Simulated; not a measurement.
# ZrK2B2O6, a composed functional: a self-consistent calculation at fixed positions

Program: an electronic-structure code (development build), plane waves with its own PAW datasets. The cell matches entry 4331426 of the Crystallography Open Database, at 0.985 times its volume per atom.

## Input

Lengths are in Å, energies in eV and positions fractional. Keys for the starting density, mixing and convergence are left out.

```yaml
crystal:
  lattice:
    - [2.628399, 4.552518, 0.0]
    - [-2.628399, 4.552518, 0.0]
    - [0.0, -3.035012, 5.810368]
  atoms:
    - { symbol: Zr, position: [0.0, 0.0, 0.0] }
    - { symbol: K, position: [0.20963, 0.20963, 0.62889] }
    - { symbol: K, position: [0.79037, 0.79037, 0.37111] }
    - { symbol: B, position: [0.4033, 0.4034, 0.21] }
    - { symbol: B, position: [0.5967, 0.5966, 0.79] }
    - { symbol: O, position: [0.25359, 0.25359, 0.21267] }
    - { symbol: O, position: [0.70549, 0.25359, 0.21267] }
    - { symbol: O, position: [0.25359, 0.70549, 0.21267] }
    - { symbol: O, position: [0.29451, 0.74641, 0.78733] }
    - { symbol: O, position: [0.74641, 0.74641, 0.78733] }
    - { symbol: O, position: [0.74641, 0.29451, 0.78733] }
kpoints:
  mp_grid: { grid: [4, 4, 3], shift: [0.5, 0.5, 0.0] }
magnetization:
  spin_polarized: false
scf:
  occupations: { method: fermi_dirac }
  lower_state_search: "off"
hamiltonian:
  pseudopotentials: { kind: paw }
  xc: { exchange: { slater: 0.45, rpw86: 0.55 }, correlation: lda }
basis:
  ecutwfc: 420
```

## Result

- Free energy: -11007.7575 eV per cell, -1000.7052 eV per atom (its zero depends on the PAW datasets)
- Energy extrapolated to zero smearing: -11007.7575 eV per cell
- Valence electrons: 72
- k-points at the start of the run: 24
- Spin: not polarised

Electrons near each atom are the smooth valence density's integral over a sphere (radii in Å: Zr 1.40, K 1.40, B 1.15, O 0.95). The spheres may overlap, only waves up to 11 Å⁻¹ are summed, and the values aren't ionic charges.

| Atom | Electrons |
|---|---|
| Zr 1 | 10.42 |
| K 2 | 7.89 |
| K 3 | 7.89 |
| B 4 | 5.38 |
| B 5 | 5.38 |
| O 6 | 5.92 |
| O 7 | 5.92 |
| O 8 | 5.92 |
| O 9 | 5.92 |
| O 10 | 5.92 |
| O 11 | 5.92 |

Long-wave Fourier components of the smooth valence density, as its integral over the cell times exp(-iG·r), in electrons:

| h k l | d, Å | Re | Im |
|---|---|---|---|
| 0 0 1 | 5.810 | 8.20 | 0.00 |
| 0 1 0 | 4.405 | 5.00 | 0.00 |
| 1 1 -1 | 4.405 | 5.00 | 0.00 |
| 1 0 0 | 4.405 | 5.00 | 0.00 |
| 0 1 -1 | 4.035 | 7.59 | 0.00 |
| 1 0 -1 | 4.035 | 7.59 | 0.00 |
| 1 1 0 | 4.035 | 7.59 | 0.00 |
| 0 1 1 | 3.148 | -0.36 | 0.00 |
| 1 1 -2 | 3.148 | -0.36 | 0.00 |
| 1 0 1 | 3.148 | -0.36 | 0.00 |
| 0 0 2 | 2.905 | -20.8 | 0.00 |
| 0 1 -2 | 2.768 | 22.9 | 0.00 |
| 1 0 -2 | 2.768 | 22.9 | 0.00 |
| 1 1 1 | 2.768 | 22.9 | 0.00 |

This state isn't known to be the ground state.
